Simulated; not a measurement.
# Al2Sc2, PBE: a self-consistent calculation at fixed positions

Program: an electronic-structure code (development build), plane waves with its own PAW datasets. The cell is a crystal's, with a point defect. It was generated, and needn't be a real material.

## Input

Lengths are in Å, energies in eV and positions fractional. Keys for the starting density, mixing and convergence are left out.

```yaml
crystal:
  lattice:
    - [6.493042, 0.032471, 0.086796]
    - [0.016235, 3.609379, 0.030674]
    - [0.043398, 0.030674, 3.670882]
  atoms:
    - { symbol: Al, position: [0.985311, 0.005702, 0.034798] }
    - { symbol: Sc, position: [0.496775, 0.003029, 0.044622] }
    - { symbol: Sc, position: [0.232134, 0.530989, 0.52669] }
    - { symbol: Al, position: [0.740858, 0.513456, 0.476818] }
kpoints:
  mp_grid: { grid: [3, 5, 5], shift: [0.0, 0.0, 0.5] }
magnetization:
  spin_polarized: false
scf:
  occupations: { method: fermi_dirac }
  lower_state_search: "off"
hamiltonian:
  pseudopotentials: { kind: paw }
  xc: pbe
basis:
  ecutwfc: 420
```

## Result

- Free energy: -5347.0619 eV per cell, -1336.7655 eV per atom (its zero depends on the PAW datasets)
- Energy extrapolated to zero smearing: -5346.9739 eV per cell
- Valence electrons: 28
- k-points at the start of the run: 38
- Spin: not polarised

Electrons near each atom are the smooth valence density's integral over a sphere (radii in Å: Al 1.40, Sc 1.40). The spheres may overlap, only waves up to 11 Å⁻¹ are summed, and the values aren't ionic charges.

| Atom | Electrons |
|---|---|
| Al 1 | 1.92 |
| Sc 2 | 9.52 |
| Sc 3 | 9.51 |
| Al 4 | 1.93 |

Long-wave Fourier components of the smooth valence density, as its integral over the cell times exp(-iG·r), in electrons:

| h k l | d, Å | Re | Im |
|---|---|---|---|
| 1 0 0 | 6.491 | -6.47 | -7.34 |
| 0 0 1 | 3.670 | -0.20 | -1.22 |
| 0 1 0 | 3.609 | 0.14 | 1.32 |
| 2 0 0 | 3.246 | 0.16 | -1.18 |
| 1 0 1 | 3.229 | -5.25 | 7.65 |
| 1 1 0 | 3.167 | -5.42 | 5.96 |
| 1 0 -1 | 3.161 | -7.57 | 3.92 |
| 1 -1 0 | 3.142 | -7.81 | 5.44 |
| 0 1 1 | 2.595 | 10.7 | -3.56 |
| 0 1 -1 | 2.552 | 10.8 | 1.23 |
| 2 0 1 | 2.462 | 10.4 | -0.91 |
| 1 1 1 | 2.430 | -6.09 | -3.49 |
| 2 1 0 | 2.424 | 10.3 | 0.28 |
| 2 -1 0 | 2.402 | 9.76 | 2.38 |

This state isn't known to be the ground state.
